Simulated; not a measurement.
# O2Ag4Cu, a composed functional: a self-consistent calculation at fixed positions

Program: an electronic-structure code (development build), plane waves with its own PAW datasets. The cell is a crystal's, with a point defect. It was generated, and needn't be a real material.

## Input

Lengths are in Å, energies in eV and positions fractional. Keys for the starting density, mixing and convergence are left out.

```yaml
crystal:
  lattice:
    - [4.516051, 2.664119, -0.152298]
    - [-1.566033, 2.769225, -0.001269]
    - [-0.121458, -0.072481, 4.972986]
  atoms:
    - { symbol: O, position: [0.001424, 0.013785, 0.0022] }
    - { symbol: O, position: [0.486787, 0.459147, 0.997315] }
    - { symbol: Ag, position: [0.15492, 0.477147, 0.263996] }
    - { symbol: Ag, position: [0.660875, 0.048594, 0.272729] }
    - { symbol: Ag, position: [0.30312, 0.109942, 0.789634] }
    - { symbol: Ag, position: [0.792128, 0.452154, 0.726877] }
    - { symbol: Cu, position: [0.008153, 0.976628, 0.492157] }
kpoints:
  mp_grid: { grid: [4, 6, 4], shift: [0.0, 0.5, 0.5] }
magnetization:
  spin_polarized: false
scf:
  occupations: { method: fermi_dirac, width: 0.0677 }
  lower_state_search: "off"
hamiltonian:
  pseudopotentials: { kind: paw }
  xc:
    exchange: { pbe: { weight: 1.0, kappa: 0.526, mu: 0.27 } }
    correlation: lyp
basis:
  ecutwfc: 420
```

## Result

- Free energy: -38223.9150 eV per cell, -5460.5593 eV per atom (its zero depends on the PAW datasets)
- Energy extrapolated to zero smearing: -38223.8961 eV per cell
- Valence electrons: 107
- k-points at the start of the run: 48
- Spin: not polarised

Electrons near each atom are the smooth valence density's integral over a sphere (radii in Å: O 0.95, Ag 1.40, Cu 1.40). The spheres may overlap, only waves up to 11 Å⁻¹ are summed, and the values aren't ionic charges.

| Atom | Electrons |
|---|---|
| O 1 | 5.74 |
| O 2 | 5.86 |
| Ag 3 | 18.76 |
| Ag 4 | 18.54 |
| Ag 5 | 19.09 |
| Ag 6 | 18.44 |
| Cu 7 | 20.56 |

Long-wave Fourier components of the smooth valence density, as its integral over the cell times exp(-iG·r), in electrons:

| h k l | d, Å | Re | Im |
|---|---|---|---|
| 1 0 0 | 5.236 | 16.7 | -0.67 |
| 0 0 1 | 4.967 | -8.47 | -1.27 |
| 1 0 -1 | 3.712 | -16.7 | -3.41 |
| 1 0 1 | 3.504 | -17.1 | -7.69 |
| 0 1 0 | 3.181 | 12.0 | -17.4 |
| 1 1 0 | 2.741 | 1.53 | 4.53 |
| 1 -1 0 | 2.697 | 5.68 | -5.76 |
| 0 1 -1 | 2.679 | -15.8 | -1.37 |
| 0 1 1 | 2.679 | -4.78 | -6.57 |
| 2 0 0 | 2.618 | -6.12 | -8.80 |
| 0 0 2 | 2.483 | -19.7 | 8.31 |
| 1 1 -1 | 2.431 | -40.5 | -3.05 |
| 1 -1 -1 | 2.400 | -36.0 | -10.5 |
| 2 0 -1 | 2.373 | 25.0 | 13.9 |

This state isn't known to be the ground state.
